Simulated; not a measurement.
# Ga6V4, PBEsol: a self-consistent calculation at fixed positions

Program: an electronic-structure code (development build), plane waves with its own PAW datasets. The cell is a known structure type with other elements put in, at an estimated volume. It was generated, and needn't be a real material.

## Input

Lengths are in Å, energies in eV and positions fractional. Keys for the starting density, mixing and convergence are left out.

```yaml
crystal:
  lattice:
    - [2.78157219, 4.81782422, 0.0]
    - [-2.78157219, 4.81782422, 0.0]
    - [0.0, -3.21187877, 5.06150844]
  atoms:
    - { symbol: Ga, position: [0.94365, 0.55635, 0.75] }
    - { symbol: Ga, position: [0.25, 0.94365, 0.75] }
    - { symbol: Ga, position: [0.55635, 0.25, 0.75] }
    - { symbol: Ga, position: [0.05635, 0.44365, 0.25] }
    - { symbol: Ga, position: [0.75, 0.05635, 0.25] }
    - { symbol: Ga, position: [0.44365, 0.75, 0.25] }
    - { symbol: V, position: [0.35217, 0.35217, 0.05651] }
    - { symbol: V, position: [0.14783, 0.14783, 0.44349] }
    - { symbol: V, position: [0.64783, 0.64783, 0.94349] }
    - { symbol: V, position: [0.85217, 0.85217, 0.55651] }
kpoints:
  mp_grid: { grid: [4, 4, 4], shift: [0.0, 0.0, 0.5] }
magnetization:
  spin_polarized: false
scf:
  occupations: { method: fermi_dirac }
hamiltonian:
  pseudopotentials: { kind: paw }
  xc: pbesol
basis:
  ecutwfc: 420
```

## Result

- Free energy: -33985.7350 eV per cell, -3398.5735 eV per atom (its zero depends on the PAW datasets)
- Energy extrapolated to zero smearing: -33985.5619 eV per cell
- Valence electrons: 130
- k-points at the start of the run: 10
- Spin: not polarised

Electrons near each atom are the smooth valence density's integral over a sphere (radii in Å: Ga 1.40, V 1.40). The spheres may overlap, only waves up to 11 Å⁻¹ are summed, and the values aren't ionic charges.

| Atom | Electrons |
|---|---|
| Ga 1 | 12.92 |
| Ga 2 | 12.92 |
| Ga 3 | 12.92 |
| Ga 4 | 12.92 |
| Ga 5 | 12.92 |
| Ga 6 | 12.92 |
| V 7 | 13.18 |
| V 8 | 13.18 |
| V 9 | 13.18 |
| V 10 | 13.18 |

Long-wave Fourier components of the smooth valence density, as its integral over the cell times exp(-iG·r), in electrons:

| h k l | d, Å | Re | Im |
|---|---|---|---|
| 0 1 -1 | 4.068 | -17.9 | 0.00 |
| 1 0 -1 | 4.068 | -17.9 | 0.00 |
| 1 1 0 | 4.068 | -17.9 | 0.00 |
| 1 1 -2 | 2.982 | -22.6 | 0.00 |
| 0 1 1 | 2.982 | -22.6 | 0.00 |
| 1 0 1 | 2.982 | -22.6 | 0.00 |
| 1 2 -1 | 2.782 | 6.42 | 0.00 |
| 1 -1 0 | 2.782 | 6.42 | 0.00 |
| 2 1 -1 | 2.782 | 6.42 | 0.00 |
| 0 0 2 | 2.531 | -26.8 | 0.00 |
| 1 2 0 | 2.438 | 40.4 | 0.00 |
| 1 2 -2 | 2.438 | -40.4 | 0.00 |
| 1 -1 1 | 2.438 | 40.4 | 0.00 |
| 1 -1 -1 | 2.438 | -40.4 | 0.00 |

This state isn't known to be the ground state.
